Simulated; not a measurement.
# Ti4O8, r2SCAN: a self-consistent calculation at fixed positions

Program: an electronic-structure code (development build), plane waves with its own PAW datasets. The cell matches entry 1530151 of the Crystallography Open Database, at 1.000 times its volume per atom.

## Input

Lengths are in Å, energies in eV and positions fractional. Keys for the starting density, mixing and convergence are left out.

```yaml
crystal:
  lattice:
    - [0.0, 0.0, 9.51]
    - [-3.78, 3.78, 0.0]
    - [1.89, 1.89, -4.755]
  atoms:
    - { symbol: Ti, position: [0.0, 0.0, 0.0], spin: 1.0 }
    - { symbol: Ti, position: [0.5, 0.5, 0.0], spin: 1.0 }
    - { symbol: Ti, position: [0.0, 0.75, 0.5], spin: 1.0 }
    - { symbol: Ti, position: [0.5, 0.25, 0.5], spin: 1.0 }
    - { symbol: O, position: [0.1775, 0.0, 0.0] }
    - { symbol: O, position: [0.6775, 0.5, 0.0] }
    - { symbol: O, position: [0.1775, 0.75, 0.5] }
    - { symbol: O, position: [0.6775, 0.25, 0.5] }
    - { symbol: O, position: [0.3225, 0.25, 0.5] }
    - { symbol: O, position: [0.8225, 0.75, 0.5] }
    - { symbol: O, position: [0.3225, 0.5, 0.0] }
    - { symbol: O, position: [0.8225, 0.0, 0.0] }
kpoints:
  mp_grid: { grid: [4, 4, 7], shift: [0.0, 0.5, 0.5] }
magnetization:
  spin_polarized: true
scf:
  occupations: { method: fermi_dirac }
hamiltonian:
  pseudopotentials: { kind: paw }
  xc: r2scan
basis:
  ecutwfc: 500
```

## Result

- Free energy: -14575.9886 eV per cell, -1214.6657 eV per atom (its zero depends on the PAW datasets)
- Energy extrapolated to zero smearing: -14575.9886 eV per cell
- Valence electrons: 96
- k-points at the start of the run: 30
- Spin: collinear, with every site's spin moment under 0.01 μB

Electrons near each atom are the smooth valence density's integral over a sphere (radii in Å: Ti 1.40, O 0.95). The spheres may overlap, only waves up to 11 Å⁻¹ are summed, and the values aren't ionic charges.

| Atom | Electrons |
|---|---|
| Ti 1 | 13.00 |
| Ti 2 | 13.00 |
| Ti 3 | 13.00 |
| Ti 4 | 13.00 |
| O 5 | 5.94 |
| O 6 | 5.94 |
| O 7 | 5.94 |
| O 8 | 5.94 |
| O 9 | 5.94 |
| O 10 | 5.94 |
| O 11 | 5.94 |
| O 12 | 5.94 |

Long-wave Fourier components of the smooth valence density, as its integral over the cell times exp(-iG·r), in electrons:

| h k l | d, Å | Re | Im |
|---|---|---|---|
| 1 1 -1 | 3.513 | 24.6 | -24.6 |
| 1 -1 0 | 3.513 | 24.6 | -24.6 |
| 1 1 0 | 3.513 | 24.6 | 24.6 |
| 1 -1 -1 | 3.513 | 24.6 | 24.6 |
| 3 1 -2 | 2.429 | -3.32 | -3.32 |
| 3 1 -1 | 2.429 | -3.32 | 3.32 |
| 3 -1 -2 | 2.429 | -3.32 | 3.32 |
| 3 -1 -1 | 2.429 | -3.32 | -3.32 |
| 4 0 -2 | 2.377 | 15.5 | 0.00 |
| 2 2 -1 | 2.330 | 4.81 | 0.00 |
| 2 -2 -1 | 2.330 | 4.81 | 0.00 |
| 2 0 0 | 2.330 | 4.81 | 0.00 |
| 2 0 -2 | 2.330 | 4.81 | 0.00 |
| 0 2 -1 | 1.890 | 41.1 | 0.00 |

This state isn't known to be the ground state.
